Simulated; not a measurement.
# TlCl, HSE06 with spin-orbit coupling: a self-consistent calculation at fixed positions

Program: an electronic-structure code (development build), plane waves with its own PAW datasets. The cell is a known structure type with other elements put in, at an estimated volume. It was generated, and needn't be a real material.

## Input

Lengths are in Å, energies in eV and positions fractional. Keys for the starting density, mixing and convergence are left out.

```yaml
crystal:
  lattice:
    - [0.0, 2.950505, 2.950505]
    - [2.950505, 0.0, 2.950505]
    - [2.950505, 2.950505, 0.0]
  atoms:
    - { symbol: Tl, position: [0.0, 0.0, 0.0] }
    - { symbol: Cl, position: [0.5, 0.5, 0.5] }
kpoints:
  mp_grid: { grid: [3, 3, 3], shift: [0, 0, 0] }
magnetization:
  noncollinear: true
  spin_orbit: true
scf:
  occupations: { method: fermi_dirac, width: 0.0731 }
hamiltonian:
  pseudopotentials: { kind: paw_fr }
  xc: hse06
basis:
  ecutwfc: 420
```

## Result

The hybrid ran on the mesh above. Its free energy and density were then corrected to a 5×5×5 mesh, by adding the change that a PBE run showed between the two meshes.

- Free energy: -12538.3635 eV per cell, -6269.1817 eV per atom (its zero depends on the PAW datasets)
- Valence electrons: 20
- k-points at the start of the run: 4
- Spin: spinor wavefunctions, with every site's spin moment under 0.01 μB

Electrons near each atom are the smooth valence density's integral over a sphere (radii in Å: Tl 1.40, Cl 1.28). The spheres may overlap, only waves up to 11 Å⁻¹ are summed, and the values aren't ionic charges.

| Atom | Electrons |
|---|---|
| Tl 1 | 11.24 |
| Cl 2 | 6.26 |

Long-wave Fourier components of the smooth valence density, as its integral over the cell times exp(-iG·r), in electrons:

| h k l | d, Å | Re | Im |
|---|---|---|---|
| 0 0 1 | 3.407 | 3.69 | 0.00 |
| 0 1 0 | 3.407 | 3.69 | 0.00 |
| 1 0 0 | 3.407 | 3.69 | 0.00 |
| 1 1 1 | 3.407 | 3.69 | 0.00 |
| 0 1 1 | 2.950 | 10.3 | 0.00 |
| 1 0 1 | 2.950 | 10.3 | 0.00 |
| 1 1 0 | 2.950 | 10.3 | 0.00 |
| 0 1 -1 | 2.086 | 5.74 | 0.00 |
| 1 0 -1 | 2.086 | 5.74 | 0.00 |
| 1 1 2 | 2.086 | 5.74 | 0.00 |
| 1 2 1 | 2.086 | 5.74 | 0.00 |
| 1 -1 0 | 2.086 | 5.74 | 0.00 |
| 2 1 1 | 2.086 | 5.74 | 0.00 |
| 0 1 2 | 1.779 | 2.17 | 0.00 |

This state isn't known to be the ground state.
